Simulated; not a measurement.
# F16Na4Au4, r2SCAN: a self-consistent calculation at fixed positions

Program: an electronic-structure code (development build), plane waves with its own PAW datasets. The cell is disordered. It was generated, and needn't be a real material.

## Input

Lengths are in Å, energies in eV and positions fractional. Keys for the starting density, mixing and convergence are left out.

```yaml
crystal:
  lattice:
    - [7.513579, -0.445905, 1.478374]
    - [-0.373039, 5.83717, -0.112903]
    - [-1.090802, -0.032077, 8.378375]
  atoms:
    - { symbol: F, position: [0.978418, 0.382524, 0.12578] }
    - { symbol: F, position: [0.056536, 0.286522, 0.715744] }
    - { symbol: F, position: [0.825033, 0.157915, 0.02321] }
    - { symbol: F, position: [0.248298, 0.613985, 0.728848] }
    - { symbol: F, position: [0.661174, 0.847433, 0.947635] }
    - { symbol: F, position: [0.844703, 0.329237, 0.626854] }
    - { symbol: F, position: [0.270588, 0.939824, 0.73237] }
    - { symbol: F, position: [0.222299, 0.241168, 0.863835] }
    - { symbol: F, position: [0.711914, 0.53157, 0.097653] }
    - { symbol: F, position: [0.965543, 0.690776, 0.244023] }
    - { symbol: F, position: [0.035641, 0.566093, 0.612021] }
    - { symbol: F, position: [0.462096, 0.201606, 0.276897] }
    - { symbol: F, position: [0.583152, 0.205487, 0.07376] }
    - { symbol: F, position: [0.257115, 0.959761, 0.101326] }
    - { symbol: F, position: [0.069468, 0.299571, 0.483252] }
    - { symbol: F, position: [0.056164, 0.090849, 0.189805] }
    - { symbol: Na, position: [0.996842, 0.754836, 0.929521] }
    - { symbol: Na, position: [0.22582, 0.878902, 0.420351] }
    - { symbol: Na, position: [0.32696, 0.513078, 0.107801] }
    - { symbol: Na, position: [0.796134, 0.870154, 0.587651] }
    - { symbol: Au, position: [0.407045, 0.380517, 0.538411] }
    - { symbol: Au, position: [0.760212, 0.366512, 0.354571] }
    - { symbol: Au, position: [0.627725, 0.452796, 0.825289] }
    - { symbol: Au, position: [0.640002, 0.88086, 0.239606] }
kpoints:
  mp_grid: { grid: [3, 3, 2], shift: [0.0, 0.5, 0.0] }
magnetization:
  spin_polarized: false
scf:
  occupations: { method: cold, width: 0.0145 }
  lower_state_search: "off"
hamiltonian:
  pseudopotentials: { kind: paw }
  xc: r2scan
basis:
  ecutwfc: 500
```

## Result

- Free energy: -71527.6489 eV per cell, -2980.3187 eV per atom (its zero depends on the PAW datasets)
- Energy extrapolated to zero smearing: -71527.6483 eV per cell
- Valence electrons: 224
- k-points at the start of the run: 10
- Spin: not polarised

Electrons near each atom are the smooth valence density's integral over a sphere (radii in Å: F 0.96, Na 1.40, Au 1.40). The spheres may overlap, only waves up to 11 Å⁻¹ are summed, and the values aren't ionic charges.

| Atom | Electrons |
|---|---|
| F 1 | 6.48 |
| F 2 | 6.44 |
| F 3 | 6.46 |
| F 4 | 6.50 |
| F 5 | 6.58 |
| F 6 | 6.58 |
| F 7 | 6.48 |
| F 8 | 6.46 |
| F 9 | 6.61 |
| F 10 | 6.57 |
| F 11 | 6.57 |
| F 12 | 6.59 |
| F 13 | 6.54 |
| F 14 | 6.50 |
| F 15 | 6.57 |
| F 16 | 6.44 |
| Na 17 | 8.10 |
| Na 18 | 8.11 |
| Na 19 | 8.09 |
| Na 20 | 8.08 |
| Au 21 | 17.46 |
| Au 22 | 17.43 |
| Au 23 | 17.43 |
| Au 24 | 17.46 |

Long-wave Fourier components of the smooth valence density, as the integral over the cell of the density times exp(-iG·r), in electrons:

| h k l | d, Å | Re | Im |
|---|---|---|---|
| 0 0 1 | 8.431 | 2.40 | -13.6 |
| 1 0 0 | 7.596 | -0.46 | 18.3 |
| 1 0 1 | 5.831 | 16.0 | 18.2 |
| 0 1 0 | 5.805 | -24.8 | -24.3 |
| 1 0 -1 | 5.473 | -24.9 | 5.74 |
| 1 -1 0 | 4.914 | 0.14 | -14.9 |
| 0 1 -1 | 4.796 | 11.1 | 32.9 |
| 0 1 1 | 4.766 | 12.9 | -9.24 |
| 1 1 0 | 4.360 | 4.00 | -4.67 |
| 1 -1 1 | 4.335 | 3.75 | 12.5 |
| 0 0 2 | 4.216 | -9.74 | -18.2 |
| 1 -1 -1 | 4.162 | 4.99 | -14.4 |
| 1 1 1 | 3.923 | -1.51 | 5.45 |
| 1 1 -1 | 3.824 | 1.83 | -13.0 |

This state isn't known to be the ground state.
